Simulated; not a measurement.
# N8Ta2B2, a composed functional: a self-consistent calculation at fixed positions

Program: an electronic-structure code (development build), plane waves with its own PAW datasets. The cell is a known structure type with other elements put in, at an estimated volume. It was generated, and needn't be a real material.

## Input

Lengths are in Å, energies in eV and positions fractional. Keys for the starting density, mixing and convergence are left out.

```yaml
crystal:
  lattice:
    - [-3.189691, 3.189691, 2.816456]
    - [3.189691, -3.189691, 2.816456]
    - [3.189691, 3.189691, -2.816456]
  atoms:
    - { symbol: "N", position: [0.49, 0.32, 0.17] }
    - { symbol: "N", position: [0.07, 0.4, 0.33] }
    - { symbol: "N", position: [0.15, 0.32, 0.83] }
    - { symbol: "N", position: [0.07, 0.74, 0.67] }
    - { symbol: "N", position: [0.26, 0.93, 0.33] }
    - { symbol: "N", position: [0.68, 0.51, 0.83] }
    - { symbol: "N", position: [0.6, 0.93, 0.67] }
    - { symbol: "N", position: [0.68, 0.85, 0.17] }
    - { symbol: Ta, position: [0.0, 0.0, 0.0] }
    - { symbol: Ta, position: [0.75, 0.25, 0.5] }
    - { symbol: B, position: [0.5, 0.5, 0.0] }
    - { symbol: B, position: [0.25, 0.75, 0.5] }
kpoints:
  mp_grid: { grid: [4, 4, 4], shift: [0.5, 0.5, 0.5] }
magnetization:
  spin_polarized: false
scf:
  occupations: { method: gaussian, width: 0.0876 }
  lower_state_search: "off"
hamiltonian:
  pseudopotentials: { kind: paw }
  xc:
    exchange: { pbe: { weight: 1.0, kappa: 1.022, mu: 0.2105 } }
    correlation: pbesol
basis:
  ecutwfc: 420
```

## Result

- Free energy: -23267.6660 eV per cell, -1938.9722 eV per atom (its zero depends on the PAW datasets)
- Energy extrapolated to zero smearing: -23267.6512 eV per cell
- Valence electrons: 72
- k-points at the start of the run: 11
- Spin: not polarised

Electrons near each atom are the smooth valence density's integral over a sphere (radii in Å: N 1.02, Ta 1.40, B 1.15). The spheres may overlap, only waves up to 11 Å⁻¹ are summed, and the values aren't ionic charges.

| Atom | Electrons |
|---|---|
| N 1 | 4.95 |
| N 2 | 4.95 |
| N 3 | 4.95 |
| N 4 | 4.95 |
| N 5 | 4.95 |
| N 6 | 4.95 |
| N 7 | 4.95 |
| N 8 | 4.95 |
| Ta 9 | 11.78 |
| Ta 10 | 11.78 |
| B 11 | 4.93 |
| B 12 | 4.93 |

Long-wave Fourier components of the smooth valence density, as its integral over the cell times exp(-iG·r), in electrons:

| h k l | d, Å | Re | Im |
|---|---|---|---|
| 0 1 0 | 4.222 | 5.57 | -5.57 |
| 0 1 -1 | 4.222 | 5.57 | 5.57 |
| 1 0 0 | 4.222 | 5.57 | 5.57 |
| 1 0 -1 | 4.222 | 5.57 | -5.57 |
| 1 -1 1 | 3.190 | 23.2 | 0.00 |
| 1 -1 -1 | 3.190 | 23.2 | 0.00 |
| 0 1 1 | 2.545 | -0.92 | -0.92 |
| 0 1 -2 | 2.545 | -0.92 | 0.92 |
| 1 0 1 | 2.545 | -0.92 | 0.92 |
| 1 0 -2 | 2.545 | -0.92 | -0.92 |
| 1 -2 0 | 2.545 | -0.92 | 0.92 |
| 1 -2 1 | 2.545 | -0.92 | -0.92 |
| 2 -1 0 | 2.545 | -0.92 | 0.92 |
| 2 -1 -1 | 2.545 | -0.92 | -0.92 |

This state isn't known to be the ground state.
